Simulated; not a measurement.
# HoI4, PBE: a self-consistent calculation at fixed positions

Program: an electronic-structure code (development build), plane waves with its own PAW datasets. The system is an isolated atom, molecule or cluster in a periodic box.

## Input

Lengths are in Å, energies in eV and positions fractional. Keys for the starting density, mixing and convergence are left out.

```yaml
crystal:
  lattice:
    - [9.638376, 0.0, 0.0]
    - [0.0, 12.750653, 0.0]
    - [0.0, 0.0, 12.766775]
  atoms:
    - { symbol: Ho, position: [0.501745768, 0.500581792, 0.497144566] }
    - { symbol: I, position: [0.403301111, 0.466613443, 0.7165757] }
    - { symbol: I, position: [0.375417406, 0.716217336, 0.495246344] }
    - { symbol: I, position: [0.600579402, 0.528981086, 0.2834243] }
    - { symbol: I, position: [0.624582594, 0.283782664, 0.499818241] }
kpoints:
  mp_grid: { grid: [1, 1, 1], shift: [0.0, 0.0, 0.0] }
magnetization:
  spin_polarized: false
scf:
  occupations: { method: fermi_dirac }
  lower_state_search: "off"
hamiltonian:
  pseudopotentials: { kind: paw }
  xc: pbe
basis:
  ecutwfc: 420
```

## Result

- Free energy: -41371.6460 eV per cell, -8274.3292 eV per atom (its zero depends on the PAW datasets)
- Energy extrapolated to zero smearing: -41371.1670 eV per cell
- Valence electrons: 89
- k-points at the start of the run: 1
- Spin: not polarised

Electrons near each atom are the smooth valence density's integral over a sphere (radii in Å: Ho 1.40, I 1.40). The spheres may overlap, only waves up to 11 Å⁻¹ are summed, and the values aren't ionic charges.

| Atom | Electrons |
|---|---|
| Ho 1 | 18.81 |
| I 2 | 15.03 |
| I 3 | 15.03 |
| I 4 | 15.05 |
| I 5 | 15.02 |

Long-wave Fourier components of the smooth valence density, as its integral over the cell times exp(-iG·r), in electrons:

| h k l | d, Å | Re | Im |
|---|---|---|---|
| 0 0 1 | 12.767 | -59.8 | -0.86 |
| 0 1 0 | 12.751 | -59.3 | -0.37 |
| 1 0 0 | 9.638 | -68.6 | 0.53 |
| 0 1 1 | 9.022 | 39.2 | 0.56 |
| 0 1 -1 | 9.022 | 26.1 | -0.51 |
| 1 0 1 | 7.692 | 63.7 | 0.19 |
| 1 0 -1 | 7.692 | 28.9 | -0.74 |
| 1 1 0 | 7.689 | 66.5 | -0.24 |
| 1 -1 0 | 7.689 | 30.5 | -0.87 |
| 1 1 1 | 6.587 | -69.8 | -0.50 |
| 1 1 -1 | 6.587 | -26.4 | 1.02 |
| 1 -1 1 | 6.587 | -19.7 | 0.52 |
| 1 -1 -1 | 6.587 | 3.88 | 0.05 |
| 0 0 2 | 6.383 | 20.8 | 1.59 |

This state isn't known to be the ground state.
